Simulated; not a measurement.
# ZnCl2, r2SCAN: a self-consistent calculation at fixed positions

Program: an electronic-structure code (development build), plane waves with its own PAW datasets. The cell is a known structure type with other elements put in, at an estimated volume. It was generated, and needn't be a real material.

## Input

Lengths are in Å, energies in eV and positions fractional. Keys for the starting density, mixing and convergence are left out.

```yaml
crystal:
  lattice:
    - [3.701884, 0.0, 0.0]
    - [-1.850942, 3.205928, 0.0]
    - [-1.850942, 1.068643, 5.596095]
  atoms:
    - { symbol: Zn, position: [0.0, 0.0, 0.0] }
    - { symbol: Cl, position: [0.25, 0.75, 0.75] }
    - { symbol: Cl, position: [0.75, 0.25, 0.25] }
kpoints:
  mp_grid: { grid: [6, 6, 3], shift: [0.5, 0.5, 0.0] }
magnetization:
  spin_polarized: false
scf:
  occupations: { method: fermi_dirac, width: 0.0399 }
  lower_state_search: "off"
hamiltonian:
  pseudopotentials: { kind: paw }
  xc: r2scan
basis:
  ecutwfc: 500
```

## Result

- Free energy: -5496.5786 eV per cell, -1832.1929 eV per atom (its zero depends on the PAW datasets)
- Energy extrapolated to zero smearing: -5496.5786 eV per cell
- Valence electrons: 26
- k-points at the start of the run: 33
- Spin: not polarised

Electrons near each atom are the smooth valence density's integral over a sphere (radii in Å: Zn 1.40, Cl 1.28). The spheres may overlap, only waves up to 11 Å⁻¹ are summed, and the values aren't ionic charges.

| Atom | Electrons |
|---|---|
| Zn 1 | 10.90 |
| Cl 2 | 6.21 |
| Cl 3 | 6.21 |

Long-wave Fourier components of the smooth valence density, as the integral over the cell of the density times exp(-iG·r), in electrons:

| h k l | d, Å | Re | Im |
|---|---|---|---|
| 0 0 1 | 5.596 | 10.4 | 0.00 |
| 0 1 0 | 3.149 | 8.53 | 0.00 |
| 1 0 0 | 3.149 | 8.53 | 0.00 |
| 1 -1 -1 | 3.149 | 8.53 | 0.00 |
| 0 1 1 | 2.995 | 1.36 | 0.00 |
| 1 0 -1 | 2.995 | 1.36 | 0.00 |
| 1 -1 0 | 2.995 | 1.36 | 0.00 |
| 0 0 2 | 2.798 | 1.83 | 0.00 |
| 0 1 -1 | 2.548 | 12.9 | 0.00 |
| 1 0 1 | 2.548 | 12.9 | 0.00 |
| 1 -1 -2 | 2.548 | 12.9 | 0.00 |
| 1 0 -2 | 2.319 | 7.10 | 0.00 |
| 1 -1 1 | 2.319 | 7.10 | 0.00 |
| 0 1 2 | 2.319 | 7.10 | 0.00 |

This state isn't known to be the ground state.
